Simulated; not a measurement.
# Cu2Sc2O4, B3LYP: a self-consistent calculation at fixed positions

Program: an electronic-structure code (development build), plane waves with its own PAW datasets. The cell matches entry 4000168 of the Crystallography Open Database, at 0.966 times its volume per atom.

## Input

Lengths are in Å, energies in eV and positions fractional. Keys for the starting density, mixing and convergence are left out.

```yaml
crystal:
  lattice:
    - [3.21032203, 0.0, 0.0]
    - [-1.60516101, 2.78022271, 0.0]
    - [0.0, 0.0, 11.30612304]
  atoms:
    - { symbol: Cu, position: [0.3333, 0.6667, 0.25] }
    - { symbol: Cu, position: [0.6666, 0.3333, 0.75] }
    - { symbol: Sc, position: [0.0, 0.0, 0.0] }
    - { symbol: Sc, position: [0.0, 0.0, 0.5] }
    - { symbol: O, position: [0.3333, 0.6667, 0.09] }
    - { symbol: O, position: [0.6666, 0.3333, 0.59] }
    - { symbol: O, position: [0.3333, 0.6667, 0.41] }
    - { symbol: O, position: [0.6667, 0.3334, 0.91] }
kpoints:
  mp_grid: { grid: [4, 4, 1], shift: [0, 0, 0] }
magnetization:
  spin_polarized: false
scf:
  occupations: { method: fermi_dirac }
hamiltonian:
  pseudopotentials: { kind: paw }
  xc: b3lyp
basis:
  ecutwfc: 420
```

## Result

The hybrid ran on the mesh above. Its free energy and density were then corrected to a 6×6×2 mesh, by adding the change that a BLYP run showed between the two meshes.

- Free energy: -19836.1641 eV per cell, -2479.5205 eV per atom (its zero depends on the PAW datasets)
- Valence electrons: 84
- k-points at the start of the run: 10
- Spin: not polarised

Electrons near each atom are the smooth valence density's integral over a sphere (radii in Å: Cu 1.40, Sc 1.40, O 0.95). The spheres may overlap, only waves up to 11 Å⁻¹ are summed, and the values aren't ionic charges.

| Atom | Electrons |
|---|---|
| Cu 1 | 19.16 |
| Cu 2 | 19.16 |
| Sc 3 | 9.95 |
| Sc 4 | 9.94 |
| O 5 | 5.85 |
| O 6 | 5.85 |
| O 7 | 5.85 |
| O 8 | 5.85 |

Long-wave Fourier components of the smooth valence density, as its integral over the cell times exp(-iG·r), in electrons:

| h k l | d, Å | Re | Im |
|---|---|---|---|
| 0 0 2 | 5.653 | -7.31 | 0.00 |
| 0 0 4 | 2.826 | 29.4 | 0.00 |
| 0 1 0 | 2.780 | -11.0 | 0.00 |
| 1 0 0 | 2.780 | -11.0 | -0.01 |
| 1 -1 0 | 2.780 | -11.0 | -0.01 |
| 0 1 1 | 2.700 | 31.8 | 0.00 |
| 0 1 -1 | 2.700 | -31.8 | 0.00 |
| 1 0 1 | 2.700 | -31.8 | -0.01 |
| 1 0 -1 | 2.700 | 31.8 | 0.01 |
| 1 -1 1 | 2.700 | 31.8 | 0.01 |
| 1 -1 -1 | 2.700 | -31.8 | -0.01 |
| 0 1 2 | 2.495 | 20.5 | 0.00 |
| 0 1 -2 | 2.495 | 20.5 | 0.00 |
| 1 0 2 | 2.495 | 20.5 | 0.01 |

This state isn't known to be the ground state.
